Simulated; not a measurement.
# Ba2Ti2O6, r2SCAN +U: a self-consistent calculation at fixed positions

Program: an electronic-structure code (development build), plane waves with its own PAW datasets. The cell matches entry 2100858 of the Crystallography Open Database, at 1.028 times its volume per atom.

## Input

Lengths are in Å, energies in eV and positions fractional. Keys for the starting density, mixing and convergence are left out.

```yaml
crystal:
  lattice:
    - [4.03707883, 0.0, 0.0]
    - [0.0, 8.07415766, 0.0]
    - [0.0, 0.0, 4.05544846]
  atoms:
    - { symbol: Ba, position: [0.0, 0.0, 0.0] }
    - { symbol: Ba, position: [0.0, 0.5, 0.0] }
    - { symbol: Ti, position: [0.5, 0.25, 0.482] }
    - { symbol: Ti, position: [0.5, 0.75, 0.482] }
    - { symbol: O, position: [0.5, 0.25, 0.016] }
    - { symbol: O, position: [0.5, 0.75, 0.016] }
    - { symbol: O, position: [0.5, 0.0, 0.515] }
    - { symbol: O, position: [0.5, 0.5, 0.515] }
    - { symbol: O, position: [0.0, 0.25, 0.515] }
    - { symbol: O, position: [0.0, 0.75, 0.515] }
kpoints:
  mp_grid: { grid: [5, 3, 5], shift: [0.0, 0.0, 0.5] }
magnetization:
  spin_polarized: false
scf:
  occupations: { method: fermi_dirac }
hamiltonian:
  pseudopotentials: { kind: paw }
  xc: r2scan
  hubbard:
    projectors: all-electron-ortho-atomic
    sites: [{ species: Ti, l: d, u_eff: 5.7 }]
basis:
  ecutwfc: 500
```

## Result

- Free energy: -20358.1047 eV per cell, -2035.8105 eV per atom (its zero depends on the PAW datasets)
- Energy extrapolated to zero smearing: -20358.1047 eV per cell
- Valence electrons: 80
- k-points at the start of the run: 18
- Spin: not polarised

Electrons near each atom are the smooth valence density's integral over a sphere (radii in Å: Ba 1.40, Ti 1.40, O 0.95). The spheres may overlap, only waves up to 11 Å⁻¹ are summed, and the values aren't ionic charges.

| Atom | Electrons |
|---|---|
| Ba 1 | 7.42 |
| Ba 2 | 7.42 |
| Ti 3 | 11.41 |
| Ti 4 | 11.41 |
| O 5 | 5.77 |
| O 6 | 5.77 |
| O 7 | 5.76 |
| O 8 | 5.76 |
| O 9 | 5.76 |
| O 10 | 5.76 |

Eigenvalues of the Hubbard occupation matrices (for one spin):

- Ti 3 3d: 0.14 0.15 0.15 0.28 0.28
- Ti 4 3d: 0.14 0.15 0.15 0.28 0.28

Long-wave Fourier components of the smooth valence density, as its integral over the cell times exp(-iG·r), in electrons:

| h k l | d, Å | Re | Im |
|---|---|---|---|
| 0 0 1 | 4.055 | -16.8 | -1.04 |
| 0 2 0 | 4.037 | -16.9 | 0.00 |
| 1 0 0 | 4.037 | -16.9 | 0.00 |
| 0 2 1 | 2.861 | 10.8 | 2.47 |
| 0 2 -1 | 2.861 | 10.8 | -2.47 |
| 1 0 1 | 2.861 | 10.8 | 2.47 |
| 1 0 -1 | 2.861 | 10.8 | -2.47 |
| 1 2 0 | 2.855 | 10.8 | 0.00 |
| 1 -2 0 | 2.855 | 10.8 | 0.00 |
| 1 2 1 | 2.334 | 14.7 | -3.46 |
| 1 2 -1 | 2.334 | 14.7 | 3.46 |
| 1 -2 1 | 2.334 | 14.7 | -3.46 |
| 1 -2 -1 | 2.334 | 14.7 | 3.46 |
| 0 0 2 | 2.028 | 29.7 | -1.49 |

This state isn't known to be the ground state.
